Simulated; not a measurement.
# O4Fe2Rb2, r2SCAN +U: a self-consistent calculation at fixed positions

Program: an electronic-structure code (development build), plane waves with its own PAW datasets. The cell is a known structure type with other elements put in, at an estimated volume. It was generated, and needn't be a real material.

## Input

Lengths are in Å, energies in eV and positions fractional. Keys for the starting density, mixing and convergence are left out.

```yaml
crystal:
  lattice:
    - [0.0, 3.85486089, 3.85486089]
    - [3.85486089, 0.0, 3.85486089]
    - [3.85486089, 3.85486089, 0.0]
  atoms:
    - { symbol: O, position: [0.125, 0.125, 0.125] }
    - { symbol: O, position: [0.625, 0.125, 0.125] }
    - { symbol: O, position: [0.125, 0.125, 0.625] }
    - { symbol: O, position: [0.125, 0.625, 0.125] }
    - { symbol: Fe, position: [0.0, 0.0, 0.0], spin: 4.0 }
    - { symbol: Fe, position: [0.25, 0.25, 0.25], spin: -4.0 }
    - { symbol: Rb, position: [0.5, 0.5, 0.5] }
    - { symbol: Rb, position: [0.75, 0.75, 0.75] }
kpoints:
  mp_grid: { grid: [4, 4, 4], shift: [0.0, 0.0, 0.0] }
magnetization:
  spin_polarized: true
scf:
  occupations: { method: fermi_dirac, width: 0.0224 }
hamiltonian:
  pseudopotentials: { kind: paw }
  xc: r2scan
  hubbard:
    projectors: all-electron-ortho-atomic
    sites: [{ species: Fe, l: d, u_eff: 1.67 }]
total_charge: 1
basis:
  ecutwfc: 500
```

## Result

- Free energy: -17809.6566 eV per cell, -2226.2071 eV per atom (its zero depends on the PAW datasets)
- Energy extrapolated to zero smearing: -17809.6560 eV per cell
- Valence electrons: 73
- k-points at the start of the run: 36 (the crystal's symmetry wasn't imposed)
- Spin: collinear
- Total spin moment of the cell: about -1.0 μB

Electrons near each atom are the smooth valence density's integral over a sphere (radii in Å: O 0.95, Fe 1.40, Rb 1.40). The spheres may overlap, only waves up to 11 Å⁻¹ are summed, and the values aren't ionic charges. The spin moments are the program's own, from other spheres that don't overlap.

| Atom | Electrons | Spin moment, μB |
|---|---|---|
| O 1 | 5.92 | 0.00 |
| O 2 | 5.91 | -0.04 |
| O 3 | 5.92 | 0.00 |
| O 4 | 5.92 | 0.00 |
| Fe 5 | 18.63 | 2.31 |
| Fe 6 | 18.62 | -3.08 |
| Rb 7 | 7.44 | 0.00 |
| Rb 8 | 7.44 | 0.00 |

Long-wave Fourier components of the smooth valence density, as its integral over the cell times exp(-iG·r), in electrons:

| h k l | d, Å | Re | Im |
|---|---|---|---|
| 0 0 1 | 4.451 | 14.8 | -14.8 |
| 0 1 0 | 4.451 | 14.8 | -14.8 |
| 1 0 0 | 4.451 | 14.8 | -14.8 |
| 1 1 1 | 4.451 | 14.8 | 14.8 |
| 0 1 -1 | 2.726 | 28.3 | 0.00 |
| 1 0 -1 | 2.726 | 28.4 | 0.01 |
| 1 1 2 | 2.726 | 28.3 | 0.00 |
| 1 2 1 | 2.726 | 28.3 | 0.00 |
| 1 -1 0 | 2.726 | 28.4 | 0.01 |
| 2 1 1 | 2.726 | 28.4 | 0.01 |
| 0 1 2 | 2.325 | 1.56 | 1.58 |
| 0 2 1 | 2.325 | 1.56 | 1.58 |
| 1 0 2 | 2.325 | 1.54 | 1.60 |
| 1 1 -1 | 2.325 | 1.56 | -1.58 |

This state isn't known to be the ground state.
